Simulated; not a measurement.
# MoLuRb2F6, PBE: a self-consistent calculation at fixed positions

Program: an electronic-structure code (development build), plane waves with its own PAW datasets. The cell is a known structure type with other elements put in, at an estimated volume. It was generated, and needn't be a real material.

## Input

Lengths are in Å, energies in eV and positions fractional. Keys for the starting density, mixing and convergence are left out.

```yaml
crystal:
  lattice:
    - [0.0, 4.367461, 4.367461]
    - [4.367461, 0.0, 4.367461]
    - [4.367461, 4.367461, 0.0]
  atoms:
    - { symbol: Mo, position: [0.0, 0.0, 0.0] }
    - { symbol: Lu, position: [0.5, 0.5, 0.5] }
    - { symbol: Rb, position: [0.25, 0.25, 0.25] }
    - { symbol: Rb, position: [0.75, 0.75, 0.75] }
    - { symbol: F, position: [0.773, 0.227, 0.227] }
    - { symbol: F, position: [0.227, 0.773, 0.227] }
    - { symbol: F, position: [0.227, 0.773, 0.773] }
    - { symbol: F, position: [0.773, 0.227, 0.773] }
    - { symbol: F, position: [0.227, 0.227, 0.773] }
    - { symbol: F, position: [0.773, 0.773, 0.227] }
kpoints:
  mp_grid: { grid: [4, 4, 4], shift: [0.0, 0.0, 0.0] }
magnetization:
  spin_polarized: false
scf:
  occupations: { method: fermi_dirac, width: 0.0517 }
  lower_state_search: "off"
hamiltonian:
  pseudopotentials: { kind: paw }
  xc: pbe
basis:
  ecutwfc: 420
```

## Result

- Free energy: -31078.2048 eV per cell, -3107.8205 eV per atom (its zero depends on the PAW datasets)
- Energy extrapolated to zero smearing: -31078.1545 eV per cell
- Valence electrons: 99
- k-points at the start of the run: 8
- Spin: not polarised

Electrons near each atom are the smooth valence density's integral over a sphere (radii in Å: Mo 1.40, Lu 1.40, Rb 1.40, F 0.96). The spheres may overlap, only waves up to 11 Å⁻¹ are summed, and the values aren't ionic charges.

| Atom | Electrons |
|---|---|
| Mo 1 | 13.48 |
| Lu 2 | 22.81 |
| Rb 3 | 7.48 |
| Rb 4 | 7.48 |
| F 5 | 6.74 |
| F 6 | 6.74 |
| F 7 | 6.74 |
| F 8 | 6.74 |
| F 9 | 6.74 |
| F 10 | 6.74 |

Long-wave Fourier components of the smooth valence density, as its integral over the cell times exp(-iG·r), in electrons:

| h k l | d, Å | Re | Im |
|---|---|---|---|
| 0 0 1 | 5.043 | -4.57 | 0.00 |
| 0 1 0 | 5.043 | -4.57 | 0.00 |
| 1 0 0 | 5.043 | -4.57 | 0.00 |
| 1 1 1 | 5.043 | -4.57 | 0.00 |
| 0 1 1 | 4.367 | 31.8 | 0.00 |
| 1 0 1 | 4.367 | 31.8 | 0.00 |
| 1 1 0 | 4.367 | 31.8 | 0.00 |
| 0 1 -1 | 3.088 | 23.9 | 0.00 |
| 1 0 -1 | 3.088 | 23.9 | 0.00 |
| 1 1 2 | 3.088 | 23.9 | 0.00 |
| 1 2 1 | 3.088 | 23.9 | 0.00 |
| 1 -1 0 | 3.088 | 23.9 | 0.00 |
| 2 1 1 | 3.088 | 23.9 | 0.00 |
| 0 1 2 | 2.634 | -10.5 | 0.00 |

This state isn't known to be the ground state.
